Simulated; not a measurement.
# Sn2Y2Au2, revPBE: a self-consistent calculation at fixed positions

Program: an electronic-structure code (development build), plane waves with its own PAW datasets. The cell is a slab in vacuum. It was generated, and needn't be a real material.

## Input

Lengths are in Å, energies in eV and positions fractional. Keys for the starting density, mixing and convergence are left out.

```yaml
crystal:
  lattice:
    - [4.647769, 0.0, 0.0]
    - [-0.018903, -7.320247, 0.0]
    - [0.0, 0.0, 12.949346]
  atoms:
    - { symbol: Sn, position: [0.44988, 0.453767, 0.17081] }
    - { symbol: Sn, position: [0.875643, 0.958271, 0.253683] }
    - { symbol: "Y", position: [0.895893, 0.248752, 0.042251] }
    - { symbol: "Y", position: [0.915846, 0.737735, 0.060595] }
    - { symbol: Au, position: [0.432421, 0.038451, 0.147929] }
    - { symbol: Au, position: [0.932133, 0.588779, 0.260584] }
kpoints:
  mp_grid: { grid: [4, 3, 1], shift: [0.0, 0.0, 0.0] }
magnetization:
  spin_polarized: false
scf:
  occupations: { method: cold, width: 0.037 }
  lower_state_search: "off"
hamiltonian:
  pseudopotentials: { kind: paw }
  xc: revpbe
basis:
  ecutwfc: 420
```

## Result

- Free energy: -46085.1935 eV per cell, -7680.8656 eV per atom (its zero depends on the PAW datasets)
- Energy extrapolated to zero smearing: -46085.1946 eV per cell
- Valence electrons: 88
- k-points at the start of the run: 7
- Spin: not polarised

Electrons near each atom are the smooth valence density's integral over a sphere (radii in Å: Sn 1.40, Y 1.40, Au 1.40). The spheres may overlap, only waves up to 11 Å⁻¹ are summed, and the values aren't ionic charges.

| Atom | Electrons |
|---|---|
| Sn 1 | 12.24 |
| Sn 2 | 12.28 |
| Y 3 | 8.78 |
| Y 4 | 8.80 |
| Au 5 | 17.88 |
| Au 6 | 17.86 |

Long-wave Fourier components of the smooth valence density, as its integral over the cell times exp(-iG·r), in electrons:

| h k l | d, Å | Re | Im |
|---|---|---|---|
| 0 0 1 | 12.949 | 35.6 | -65.4 |
| 0 1 0 | 7.320 | 1.59 | 4.70 |
| 0 0 2 | 6.475 | -26.3 | -34.8 |
| 0 1 1 | 6.372 | 11.1 | -5.23 |
| 0 1 -1 | 6.372 | -2.37 | -4.98 |
| 0 1 2 | 4.850 | -2.54 | -16.0 |
| 0 1 -2 | 4.850 | 9.63 | -2.91 |
| 1 0 0 | 4.648 | 9.66 | 12.6 |
| 1 0 1 | 4.375 | 5.62 | -3.50 |
| 1 0 -1 | 4.375 | -11.2 | 7.03 |
| 0 0 3 | 4.316 | -12.8 | 8.44 |
| 1 -1 0 | 3.928 | -1.56 | -16.1 |
| 1 1 0 | 3.919 | -14.5 | 13.7 |
| 1 0 2 | 3.776 | -6.99 | 11.5 |

This state isn't known to be the ground state.
